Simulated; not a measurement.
# H16Cr8Li, a composed functional: a self-consistent calculation at fixed positions

Program: an electronic-structure code (development build), plane waves with its own PAW datasets. The cell is a crystal's, with a point defect. It was generated, and needn't be a real material.

## Input

Lengths are in Å, energies in eV and positions fractional. Keys for the starting density, mixing and convergence are left out.

```yaml
crystal:
  lattice:
    - [-3.92201, 0.028844, 0.016495]
    - [-2.014592, 4.077146, 5.909424]
    - [1.940408, 3.932397, -1.898037]
  atoms:
    - { symbol: H, position: [0.639426, 0.195036, 0.079481] }
    - { symbol: H, position: [0.19201, 0.693547, 0.586079] }
    - { symbol: H, position: [0.414355, 0.926061, 0.298786] }
    - { symbol: H, position: [0.322602, 0.309024, 0.441744] }
    - { symbol: H, position: [0.91841, 0.439566, 0.813289] }
    - { symbol: H, position: [0.594318, 0.546147, 0.172357] }
    - { symbol: H, position: [0.857972, 0.820948, 0.97469] }
    - { symbol: H, position: [0.058252, 0.079285, 0.670192] }
    - { symbol: H, position: [0.078812, 0.554511, 0.182405] }
    - { symbol: H, position: [0.947598, 0.913162, 0.31069] }
    - { symbol: H, position: [0.622871, 0.053517, 0.701168] }
    - { symbol: H, position: [0.183327, 0.200734, 0.060926] }
    - { symbol: H, position: [0.780486, 0.330601, 0.386925] }
    - { symbol: H, position: [0.424225, 0.445823, 0.797603] }
    - { symbol: H, position: [0.727166, 0.685784, 0.540621] }
    - { symbol: H, position: [0.309676, 0.814579, 0.94931] }
    - { symbol: Cr, position: [0.990418, 0.005332, 0.970952] }
    - { symbol: Cr, position: [0.523376, 0.481393, 0.511308] }
    - { symbol: Cr, position: [0.712585, 0.758881, 0.239583] }
    - { symbol: Cr, position: [0.610892, 0.124564, 0.374271] }
    - { symbol: Cr, position: [0.197621, 0.247375, 0.737372] }
    - { symbol: Cr, position: [0.848982, 0.36906, 0.097516] }
    - { symbol: Cr, position: [0.139873, 0.628103, 0.877231] }
    - { symbol: Cr, position: [0.393502, 0.879086, 0.606755] }
    - { symbol: Li, position: [0.760869, 0.243005, 0.766882] }
kpoints:
  mp_grid: { grid: [5, 3, 4], shift: [0.5, 0.0, 0.5] }
magnetization:
  spin_polarized: false
scf:
  occupations: { method: fermi_dirac }
  lower_state_search: "off"
hamiltonian:
  pseudopotentials: { kind: paw }
  xc: { exchange: r2scan, correlation: pbesol }
basis:
  ecutwfc: 500
```

## Result

- Free energy: -27542.0602 eV per cell, -1101.6824 eV per atom (its zero depends on the PAW datasets)
- Energy extrapolated to zero smearing: -27541.8783 eV per cell
- Valence electrons: 131
- k-points at the start of the run: 30
- Spin: not polarised

Electrons near each atom are the smooth valence density's integral over a sphere (radii in Å: H 0.66, Cr 1.40, Li 1.40). The spheres may overlap, only waves up to 11 Å⁻¹ are summed, and the values aren't ionic charges.

| Atom | Electrons |
|---|---|
| H 1 | 0.87 |
| H 2 | 0.83 |
| H 3 | 0.93 |
| H 4 | 0.87 |
| H 5 | 0.92 |
| H 6 | 0.86 |
| H 7 | 0.85 |
| H 8 | 0.94 |
| H 9 | 0.81 |
| H 10 | 0.83 |
| H 11 | 0.96 |
| H 12 | 0.92 |
| H 13 | 0.91 |
| H 14 | 0.90 |
| H 15 | 0.88 |
| H 16 | 0.89 |
| Cr 17 | 14.88 |
| Cr 18 | 14.68 |
| Cr 19 | 14.65 |
| Cr 20 | 14.66 |
| Cr 21 | 14.86 |
| Cr 22 | 14.97 |
| Cr 23 | 14.49 |
| Cr 24 | 14.28 |
| Li 25 | 9.25 |

Long-wave Fourier components of the smooth valence density, as the integral over the cell of the density times exp(-iG·r), in electrons:

| h k l | d, Å | Re | Im |
|---|---|---|---|
| 0 1 0 | 7.077 | 1.63 | -5.02 |
| 0 0 1 | 4.322 | 0.77 | 5.18 |
| 0 1 1 | 3.974 | 2.46 | 0.17 |
| 0 2 0 | 3.538 | -3.11 | 2.96 |
| 1 1 0 | 3.537 | 4.11 | -4.92 |
| 1 0 -1 | 3.497 | 4.85 | -6.99 |
| 0 1 -1 | 3.457 | -5.28 | 1.41 |
| 1 1 -1 | 3.413 | 2.45 | -4.25 |
| 1 0 0 | 3.410 | -1.97 | 5.33 |
| 0 2 1 | 2.974 | 0.52 | -1.13 |
| 1 2 0 | 2.965 | -6.28 | -4.17 |
| 1 -1 -1 | 2.916 | 2.52 | 2.57 |
| 1 2 -1 | 2.775 | -2.01 | 5.50 |
| 1 -1 0 | 2.752 | -2.83 | 2.98 |

This state isn't known to be the ground state. Spin polarisation was switched off, and a magnetic state may lie much lower.
